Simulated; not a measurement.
# P6Ir2, Hartree-Fock: a self-consistent calculation at fixed positions

Program: an electronic-structure code (development build), plane waves with its own PAW datasets. The cell is a known structure type with other elements put in, at an estimated volume. It was generated, and needn't be a real material.

## Input

Lengths are in Å, energies in eV and positions fractional. Keys for the starting density, mixing and convergence are left out.

```yaml
crystal:
  lattice:
    - [5.112178, 0.0, 0.0]
    - [0.0, 5.112178, 0.0]
    - [0.0, 0.0, 5.112178]
  atoms:
    - { symbol: P, position: [0.25, 0.0, 0.5] }
    - { symbol: P, position: [0.5, 0.75, 0.0] }
    - { symbol: P, position: [0.75, 0.0, 0.5] }
    - { symbol: P, position: [0.5, 0.25, 0.0] }
    - { symbol: P, position: [0.0, 0.5, 0.75] }
    - { symbol: P, position: [0.0, 0.5, 0.25] }
    - { symbol: Ir, position: [0.0, 0.0, 0.0] }
    - { symbol: Ir, position: [0.5, 0.5, 0.5] }
kpoints:
  mp_grid: { grid: [2, 2, 2], shift: [0, 0, 0] }
magnetization:
  spin_polarized: false
scf:
  occupations: { method: fermi_dirac }
hamiltonian:
  pseudopotentials: { kind: paw }
  xc: hf
basis:
  ecutwfc: 420
```

## Result

The hybrid ran on the mesh above. Its free energy and density were then corrected to a 4×4×4 mesh, by adding the change that a PBE run showed between the two meshes.

- Free energy: -28044.2265 eV per cell, -3505.5283 eV per atom (its zero depends on the PAW datasets)
- Valence electrons: 64
- k-points at the start of the run: 4
- Spin: not polarised

Electrons near each atom are the smooth valence density's integral over a sphere (radii in Å: P 1.39, Ir 1.40). The spheres may overlap, only waves up to 11 Å⁻¹ are summed, and the values aren't ionic charges.

| Atom | Electrons |
|---|---|
| P 1 | 4.16 |
| P 2 | 4.16 |
| P 3 | 4.16 |
| P 4 | 4.16 |
| P 5 | 4.16 |
| P 6 | 4.16 |
| Ir 7 | 15.82 |
| Ir 8 | 15.82 |

Long-wave Fourier components of the smooth valence density, as its integral over the cell times exp(-iG·r), in electrons:

| h k l | d, Å | Re | Im |
|---|---|---|---|
| 0 1 1 | 3.615 | 18.8 | 0.00 |
| 0 1 -1 | 3.615 | 18.8 | 0.00 |
| 1 0 1 | 3.615 | 18.8 | 0.00 |
| 1 0 -1 | 3.615 | 18.8 | 0.00 |
| 1 1 0 | 3.615 | 18.8 | 0.00 |
| 1 -1 0 | 3.615 | 18.8 | 0.00 |
| 0 0 2 | 2.556 | 18.8 | 0.00 |
| 0 2 0 | 2.556 | 18.8 | 0.00 |
| 2 0 0 | 2.556 | 18.8 | 0.00 |
| 0 1 2 | 2.286 | 2.71 | 0.00 |
| 0 1 -2 | 2.286 | 2.71 | 0.00 |
| 0 2 1 | 2.286 | -2.71 | 0.00 |
| 0 2 -1 | 2.286 | -2.71 | 0.00 |
| 1 0 2 | 2.286 | -2.71 | 0.00 |

This state isn't known to be the ground state.
